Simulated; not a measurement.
# Al2K2O4, LDA: a self-consistent calculation at fixed positions

Program: an electronic-structure code (development build), plane waves with its own PAW datasets. The cell is strained, with displaced atoms. It was generated, and needn't be a real material.

## Input

Lengths are in Å, energies in eV and positions fractional. Keys for the starting density, mixing and convergence are left out.

```yaml
crystal:
  lattice:
    - [-0.095103, 3.965508, 3.799028]
    - [3.804113, -0.065409, 3.769334]
    - [3.836497, 3.968197, -0.097793]
  atoms:
    - { symbol: Al, position: [0.153918, 0.12954, 0.103529] }
    - { symbol: Al, position: [0.834392, 0.881937, 0.888945] }
    - { symbol: K, position: [0.361107, 0.388497, 0.399295] }
    - { symbol: K, position: [0.598381, 0.649101, 0.63755] }
    - { symbol: O, position: [0.00597, 0.956955, 0.015961] }
    - { symbol: O, position: [0.489928, 0.986778, 0.032311] }
    - { symbol: O, position: [0.010791, 0.019596, 0.487273] }
    - { symbol: O, position: [0.00203, 0.517689, 0.981713] }
kpoints:
  mp_grid: { grid: [4, 4, 4], shift: [0.0, 0.5, 0.5] }
magnetization:
  spin_polarized: false
scf:
  occupations: { method: fermi_dirac }
  lower_state_search: "off"
hamiltonian:
  pseudopotentials: { kind: paw }
  xc: lda
basis:
  ecutwfc: 420
```

## Result

- Free energy: -6248.1437 eV per cell, -781.0180 eV per atom (its zero depends on the PAW datasets)
- Energy extrapolated to zero smearing: -6248.1437 eV per cell
- Valence electrons: 48
- k-points at the start of the run: 32
- Spin: not polarised

Electrons near each atom are the smooth valence density's integral over a sphere (radii in Å: Al 1.40, K 1.40, O 0.95). The spheres may overlap, only waves up to 11 Å⁻¹ are summed, and the values aren't ionic charges.

| Atom | Electrons |
|---|---|
| Al 1 | 5.32 |
| Al 2 | 5.70 |
| K 3 | 7.82 |
| K 4 | 7.81 |
| O 5 | 5.80 |
| O 6 | 5.99 |
| O 7 | 5.75 |
| O 8 | 5.82 |

Long-wave Fourier components of the smooth valence density, as the integral over the cell of the density times exp(-iG·r), in electrons:

| h k l | d, Å | Re | Im |
|---|---|---|---|
| 0 0 1 | 4.554 | 3.25 | -0.31 |
| 1 0 0 | 4.549 | 2.92 | -2.20 |
| 0 1 0 | 4.499 | 3.68 | 2.88 |
| 1 1 1 | 4.401 | -4.07 | 0.71 |
| 1 0 1 | 3.999 | 0.77 | 0.50 |
| 0 1 1 | 3.866 | 0.14 | 0.45 |
| 1 1 0 | 3.831 | -0.38 | 0.09 |
| 1 -1 0 | 2.802 | 9.40 | 0.90 |
| 0 1 -1 | 2.791 | 9.77 | 4.65 |
| 1 0 -1 | 2.768 | 9.66 | 1.46 |
| 1 1 2 | 2.757 | -9.50 | 2.67 |
| 2 1 1 | 2.742 | -9.56 | 1.08 |
| 1 2 1 | 2.677 | -9.51 | 4.04 |
| 1 -1 1 | 2.409 | -13.8 | -2.78 |

This state isn't known to be the ground state.
